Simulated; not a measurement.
# Na2ZnPb, PBE: a self-consistent calculation at fixed positions

Program: an electronic-structure code (development build), plane waves with its own PAW datasets. The cell is a known structure type with other elements put in, then strained and with its atoms displaced. It was generated, and needn't be a real material.

## Input

Lengths are in Å, energies in eV and positions fractional. Keys for the starting density, mixing and convergence are left out.

```yaml
crystal:
  lattice:
    - [0.039733, 3.454331, 3.444238]
    - [3.520677, -0.014207, 3.498178]
    - [3.502892, 3.490486, 0.003578]
  atoms:
    - { symbol: Na, position: [0.499875, 0.530603, 0.493894] }
    - { symbol: Zn, position: [0.787881, 0.671989, 0.769609] }
    - { symbol: Pb, position: [0.95818, 0.977016, 0.089414] }
    - { symbol: Na, position: [0.266739, 0.186899, 0.313363] }
kpoints:
  mp_grid: { grid: [5, 5, 5], shift: [0.5, 0.5, 0.5] }
magnetization:
  spin_polarized: false
scf:
  occupations: { method: fermi_dirac }
  lower_state_search: "off"
hamiltonian:
  pseudopotentials: { kind: paw }
  xc: pbe
basis:
  ecutwfc: 420
```

## Result

- Free energy: -18197.9681 eV per cell, -4549.4920 eV per atom (its zero depends on the PAW datasets)
- Energy extrapolated to zero smearing: -18197.9572 eV per cell
- Valence electrons: 44
- k-points at the start of the run: 63
- Spin: not polarised

Electrons near each atom are the smooth valence density's integral over a sphere (radii in Å: Na 1.40, Zn 1.40, Pb 1.40). The spheres may overlap, only waves up to 11 Å⁻¹ are summed, and the values aren't ionic charges.

| Atom | Electrons |
|---|---|
| Na 1 | 8.38 |
| Zn 2 | 11.14 |
| Pb 3 | 12.18 |
| Na 4 | 8.43 |

Long-wave Fourier components of the smooth valence density, as its integral over the cell times exp(-iG·r), in electrons:

| h k l | d, Å | Re | Im |
|---|---|---|---|
| 0 1 0 | 4.052 | 0.69 | 4.60 |
| 1 1 1 | 4.029 | 4.33 | -2.66 |
| 0 0 1 | 4.024 | -0.78 | -2.62 |
| 1 0 0 | 3.969 | 3.42 | 4.56 |
| 0 1 1 | 3.491 | -0.65 | -7.86 |
| 1 0 1 | 3.479 | 0.61 | 4.33 |
| 1 1 0 | 3.469 | -0.72 | -2.21 |
| 1 2 1 | 2.482 | 23.5 | 3.97 |
| 0 1 -1 | 2.475 | 20.7 | 11.0 |
| 1 1 2 | 2.473 | 23.2 | -7.42 |
| 1 -1 0 | 2.457 | 22.5 | -6.00 |
| 1 0 -1 | 2.441 | 23.0 | 4.87 |
| 2 1 1 | 2.439 | 24.9 | -2.36 |
| 1 2 2 | 2.114 | -5.20 | -0.54 |

This state isn't known to be the ground state.
